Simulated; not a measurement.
# Bi3Ru2Pr2, a composed functional: a self-consistent calculation at fixed positions

Program: an electronic-structure code (development build), plane waves with its own PAW datasets. The cell is a crystal's, with a point defect. It was generated, and needn't be a real material.

## Input

Lengths are in Å, energies in eV and positions fractional. Keys for the starting density, mixing and convergence are left out.

```yaml
crystal:
  lattice:
    - [5.051976, -0.002598, 0.001767]
    - [-0.002357, 4.61602, 0.00226]
    - [-1.984793, 0.005526, 9.273993]
  atoms:
    - { symbol: Bi, position: [0.096826, 0.159942, 0.093185] }
    - { symbol: Ru, position: [0.196527, 0.315774, 0.377887] }
    - { symbol: Ru, position: [0.896515, 0.690041, 0.617685] }
    - { symbol: Pr, position: [0.401127, 0.141238, 0.804906] }
    - { symbol: Pr, position: [0.593658, 0.696859, 0.166799] }
    - { symbol: Bi, position: [0.692689, 0.154581, 0.471944] }
    - { symbol: Bi, position: [0.337149, 0.798062, 0.513692] }
kpoints:
  mp_grid: { grid: [4, 4, 2], shift: [0.0, 0.5, 0.0] }
magnetization:
  spin_polarized: false
scf:
  occupations: { method: fermi_dirac }
  lower_state_search: "off"
hamiltonian:
  pseudopotentials: { kind: paw }
  xc: { exchange: rpw86, correlation: lyp }
basis:
  ecutwfc: 420
```

## Result

- Free energy: -63206.3761 eV per cell, -9029.4823 eV per atom (its zero depends on the PAW datasets)
- Energy extrapolated to zero smearing: -63205.8493 eV per cell
- Valence electrons: 103
- k-points at the start of the run: 16
- Spin: not polarised

Electrons near each atom are the smooth valence density's integral over a sphere (radii in Å: Bi 1.40, Ru 1.40, Pr 1.40). The spheres may overlap, only waves up to 11 Å⁻¹ are summed, and the values aren't ionic charges.

| Atom | Electrons |
|---|---|
| Bi 1 | 12.98 |
| Ru 2 | 15.24 |
| Ru 3 | 15.06 |
| Pr 4 | 10.34 |
| Pr 5 | 10.36 |
| Bi 6 | 13.20 |
| Bi 7 | 13.27 |

Long-wave Fourier components of the smooth valence density, as its integral over the cell times exp(-iG·r), in electrons:

| h k l | d, Å | Re | Im |
|---|---|---|---|
| 0 0 1 | 9.275 | -28.2 | -8.35 |
| 1 0 0 | 4.941 | -0.47 | -10.5 |
| 1 0 -1 | 4.796 | 6.43 | -1.20 |
| 0 0 2 | 4.637 | 16.4 | -10.4 |
| 0 1 0 | 4.616 | 8.32 | -6.30 |
| 0 1 1 | 4.134 | -7.32 | -3.95 |
| 0 1 -1 | 4.131 | 13.5 | -11.0 |
| 1 0 1 | 4.025 | -4.99 | -3.32 |
| 1 0 -2 | 3.801 | -10.8 | 11.3 |
| 1 -1 0 | 3.374 | 6.48 | 2.04 |
| 1 1 0 | 3.372 | -17.2 | -6.40 |
| 1 -1 -1 | 3.328 | -5.13 | 12.7 |
| 1 1 -1 | 3.324 | 13.3 | -11.6 |
| 0 1 2 | 3.273 | 31.1 | 0.58 |

This state isn't known to be the ground state.
